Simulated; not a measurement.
# SmPd3, a composed functional: a self-consistent calculation at fixed positions

Program: an electronic-structure code (development build), plane waves with its own PAW datasets. The cell is a known structure type with other elements put in, at an estimated volume. It was generated, and needn't be a real material.

## Input

Lengths are in Å, energies in eV and positions fractional. Keys for the starting density, mixing and convergence are left out.

```yaml
crystal:
  lattice:
    - [4.18216, 0.0, 0.0]
    - [0.0, 4.18216, 0.0]
    - [0.0, 0.0, 4.18216]
  atoms:
    - { symbol: Sm, position: [0.0, 0.0, 0.0] }
    - { symbol: Pd, position: [0.0, 0.5, 0.5] }
    - { symbol: Pd, position: [0.5, 0.0, 0.5] }
    - { symbol: Pd, position: [0.5, 0.5, 0.0] }
kpoints:
  mp_grid: { grid: [3, 3, 3], shift: [0, 0, 0] }
magnetization:
  spin_polarized: false
scf:
  occupations: { method: fermi_dirac }
hamiltonian:
  pseudopotentials: { kind: paw }
  xc: { preset: r2scan0, exx: 0.323 }
basis:
  ecutwfc: 500
```

## Result

The hybrid ran on the mesh above. Its free energy and density were then corrected to a 4×4×4 mesh, by adding the change that an r2SCAN run showed between the two meshes.

- Free energy: -29204.6820 eV per cell, -7301.1705 eV per atom (its zero depends on the PAW datasets)
- Valence electrons: 70
- Spin: not polarised

Electrons near each atom are the smooth valence density's integral over a sphere (radii in Å: Sm 1.40, Pd 1.40). The spheres may overlap, only waves up to 11 Å⁻¹ are summed, and the values aren't ionic charges.

| Atom | Electrons |
|---|---|
| Sm 1 | 13.86 |
| Pd 2 | 17.36 |
| Pd 3 | 17.36 |
| Pd 4 | 17.36 |

Long-wave Fourier components of the smooth valence density, as its integral over the cell times exp(-iG·r), in electrons:

| h k l | d, Å | Re | Im |
|---|---|---|---|
| 0 0 1 | 4.182 | -3.11 | 0.00 |
| 0 1 0 | 4.182 | -3.10 | 0.00 |
| 1 0 0 | 4.182 | -3.10 | 0.00 |
| 0 1 1 | 2.957 | -2.96 | 0.00 |
| 0 1 -1 | 2.957 | -2.97 | 0.00 |
| 1 0 1 | 2.957 | -2.97 | 0.00 |
| 1 0 -1 | 2.957 | -2.96 | 0.00 |
| 1 1 0 | 2.957 | -2.96 | 0.00 |
| 1 -1 0 | 2.957 | -2.97 | 0.00 |
| 1 1 1 | 2.415 | 35.5 | 0.00 |
| 1 1 -1 | 2.415 | 35.5 | 0.00 |
| 1 -1 1 | 2.415 | 35.5 | 0.00 |
| 1 -1 -1 | 2.415 | 35.5 | 0.00 |
| 0 0 2 | 2.091 | 29.5 | 0.00 |

This state isn't known to be the ground state.
